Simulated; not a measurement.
# Ti2Ge2Nd2, PBE: a self-consistent calculation at fixed positions

Program: an electronic-structure code (development build), plane waves with its own PAW datasets. The cell is disordered. It was generated, and needn't be a real material.

## Input

Lengths are in Å, energies in eV and positions fractional. Keys for the starting density, mixing and convergence are left out.

```yaml
crystal:
  lattice:
    - [5.100749, -0.21453, -0.690097]
    - [0.051274, 5.041375, -0.403694]
    - [0.606211, 0.714513, 5.195635]
  atoms:
    - { symbol: Ti, position: [0.507127, 0.758568, 0.765815] }
    - { symbol: Ti, position: [0.014953, 0.932645, 0.776356] }
    - { symbol: Ge, position: [0.708922, 0.319927, 0.929304] }
    - { symbol: Ge, position: [0.336875, 0.300701, 0.664972] }
    - { symbol: Nd, position: [0.747694, 0.878711, 0.270428] }
    - { symbol: Nd, position: [0.194716, 0.446421, 0.161841] }
kpoints:
  mp_grid: { grid: [4, 4, 4], shift: [0.5, 0.5, 0.5] }
magnetization:
  spin_polarized: false
scf:
  occupations: { method: fermi_dirac }
  lower_state_search: "off"
hamiltonian:
  pseudopotentials: { kind: paw }
  xc: pbe
basis:
  ecutwfc: 420
```

## Result

- Free energy: -28247.6654 eV per cell, -4707.9442 eV per atom (its zero depends on the PAW datasets)
- Energy extrapolated to zero smearing: -28247.1095 eV per cell
- Valence electrons: 80
- k-points at the start of the run: 32
- Spin: not polarised

Electrons near each atom are the smooth valence density's integral over a sphere (radii in Å: Ti 1.40, Ge 1.40, Nd 1.40). The spheres may overlap, only waves up to 11 Å⁻¹ are summed, and the values aren't ionic charges.

| Atom | Electrons |
|---|---|
| Ti 1 | 11.06 |
| Ti 2 | 10.94 |
| Ge 3 | 13.22 |
| Ge 4 | 13.25 |
| Nd 5 | 11.72 |
| Nd 6 | 11.67 |

Long-wave Fourier components of the smooth valence density, as its integral over the cell times exp(-iG·r), in electrons:

| h k l | d, Å | Re | Im |
|---|---|---|---|
| 0 0 1 | 5.269 | 11.8 | 16.1 |
| 1 0 0 | 5.149 | -6.03 | 1.46 |
| 0 1 0 | 5.048 | -1.68 | -4.77 |
| 0 1 1 | 3.754 | -1.49 | -0.46 |
| 1 0 -1 | 3.725 | -2.97 | 17.3 |
| 1 0 1 | 3.642 | 7.81 | 0.68 |
| 1 -1 0 | 3.640 | 14.9 | 9.07 |
| 1 1 0 | 3.570 | 0.04 | 12.4 |
| 0 1 -1 | 3.546 | -10.1 | -7.81 |
| 1 -1 -1 | 3.079 | -22.6 | -8.35 |
| 1 1 1 | 2.990 | 19.5 | 9.04 |
| 1 1 -1 | 2.922 | 3.23 | -15.9 |
| 1 -1 1 | 2.918 | -0.20 | 5.25 |
| 0 0 2 | 2.635 | -18.6 | -1.06 |

This state isn't known to be the ground state.
